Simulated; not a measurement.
# TiGa3, a composed functional: a self-consistent calculation at fixed positions

Program: an electronic-structure code (development build), plane waves with its own PAW datasets. The cell is a slab in vacuum. It was generated, and needn't be a real material.

## Input

Lengths are in Å, energies in eV and positions fractional. Keys for the starting density, mixing and convergence are left out.

```yaml
crystal:
  lattice:
    - [7.437185, 0.0, 0.0]
    - [-1.056823, -3.537837, 0.0]
    - [0.0, 0.0, 18.8085737]
  atoms:
    - { symbol: Ti, position: [0.280606, 0.179139, 0.51658233] }
    - { symbol: Ga, position: [0.043664, 0.41869, 0.45192156] }
    - { symbol: Ga, position: [0.813545, 0.924175, 0.54807844] }
    - { symbol: Ga, position: [0.625873, 0.303719, 0.46995141] }
kpoints:
  mp_grid: { grid: [3, 5, 1], shift: [0.0, 0.5, 0.0] }
magnetization:
  spin_polarized: false
scf:
  occupations: { method: methfessel_paxton, width: 0.1119 }
  lower_state_search: "off"
hamiltonian:
  pseudopotentials: { kind: paw }
  xc: { exchange: { rpbe: 0.89, b88: 0.11 }, correlation: lyp }
efield:
  axis: 3
  dipole_correction: true
basis:
  ecutwfc: 420
```

## Result

- Free energy: -13869.9256 eV per cell, -3467.4814 eV per atom (its zero depends on the PAW datasets)
- Energy extrapolated to zero smearing: -13869.9245 eV per cell
- Valence electrons: 51
- k-points at the start of the run: 8
- Spin: not polarised

Electrons near each atom are the smooth valence density's integral over a sphere (radii in Å: Ti 1.40, Ga 1.40). The spheres may overlap, only waves up to 11 Å⁻¹ are summed, and the values aren't ionic charges.

| Atom | Electrons |
|---|---|
| Ti 1 | 10.58 |
| Ga 2 | 11.81 |
| Ga 3 | 11.73 |
| Ga 4 | 11.83 |

Long-wave Fourier components of the smooth valence density, as its integral over the cell times exp(-iG·r), in electrons:

| h k l | d, Å | Re | Im |
|---|---|---|---|
| 0 0 1 | 18.809 | -48.9 | -1.22 |
| 0 0 2 | 9.404 | 42.9 | 2.31 |
| 1 0 0 | 7.126 | 5.74 | 5.82 |
| 1 0 1 | 6.664 | -6.76 | -5.97 |
| 1 0 -1 | 6.664 | -3.47 | -4.72 |
| 0 0 3 | 6.269 | -34.4 | -3.19 |
| 1 0 2 | 5.680 | 6.25 | 5.10 |
| 1 0 -2 | 5.680 | 0.51 | 2.91 |
| 1 0 3 | 4.707 | -4.31 | -3.35 |
| 1 0 -3 | 4.707 | 2.50 | -0.75 |
| 0 0 4 | 4.702 | 24.6 | 3.77 |
| 1 0 4 | 3.925 | 1.26 | 0.97 |
| 1 0 -4 | 3.925 | -4.99 | -1.40 |
| 0 0 5 | 3.762 | -14.8 | -4.04 |

This state isn't known to be the ground state.
